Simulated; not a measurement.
# TaAgN2, r2SCAN: a self-consistent calculation at fixed positions

Program: an electronic-structure code (development build), plane waves with its own PAW datasets. The cell is a known structure type with other elements put in, at an estimated volume. It was generated, and needn't be a real material.

## Input

Lengths are in Å, energies in eV and positions fractional. Keys for the starting density, mixing and convergence are left out.

```yaml
crystal:
  lattice:
    - [3.332175, 0.0, 0.0]
    - [-1.666088, 2.885753, 0.0]
    - [0.0, -1.923832, 6.176286]
  atoms:
    - { symbol: Ta, position: [0.5, 0.0, 0.5] }
    - { symbol: Ag, position: [0.0, 0.0, 0.0] }
    - { symbol: "N", position: [0.119, 0.238, 0.357] }
    - { symbol: "N", position: [0.881, 0.762, 0.643] }
kpoints:
  mp_grid: { grid: [6, 6, 3], shift: [0.0, 0.0, 0.0] }
magnetization:
  spin_polarized: false
scf:
  occupations: { method: gaussian, width: 0.1088 }
  lower_state_search: "off"
hamiltonian:
  pseudopotentials: { kind: paw }
  xc: r2scan
basis:
  ecutwfc: 500
```

## Result

- Free energy: -18319.6820 eV per cell, -4579.9205 eV per atom (its zero depends on the PAW datasets)
- Energy extrapolated to zero smearing: -18319.6820 eV per cell
- Valence electrons: 42
- k-points at the start of the run: 34
- Spin: not polarised

Electrons near each atom are the smooth valence density's integral over a sphere (radii in Å: Ta 1.40, Ag 1.40, N 1.02). The spheres may overlap, only waves up to 11 Å⁻¹ are summed, and the values aren't ionic charges.

| Atom | Electrons |
|---|---|
| Ta 1 | 11.39 |
| Ag 2 | 18.00 |
| N 3 | 5.02 |
| N 4 | 5.02 |

Long-wave Fourier components of the smooth valence density, as its integral over the cell times exp(-iG·r), in electrons:

| h k l | d, Å | Re | Im |
|---|---|---|---|
| 0 0 1 | 6.176 | 0.62 | 0.00 |
| 0 0 2 | 3.088 | 18.0 | 0.00 |
| 0 1 -1 | 2.851 | 11.1 | 0.00 |
| 1 0 0 | 2.851 | 11.1 | 0.00 |
| 1 -1 0 | 2.851 | 11.1 | 0.00 |
| 0 1 0 | 2.755 | 18.1 | 0.00 |
| 1 0 -1 | 2.755 | 18.1 | 0.00 |
| 1 -1 1 | 2.755 | 18.1 | 0.00 |
| 0 1 -2 | 2.449 | 9.98 | 0.00 |
| 1 0 1 | 2.449 | 9.98 | 0.00 |
| 1 -1 -1 | 2.449 | 9.98 | 0.00 |
| 0 1 1 | 2.277 | 1.17 | 0.00 |
| 1 0 -2 | 2.277 | 1.17 | 0.00 |
| 1 -1 2 | 2.277 | 1.17 | 0.00 |

This state isn't known to be the ground state.
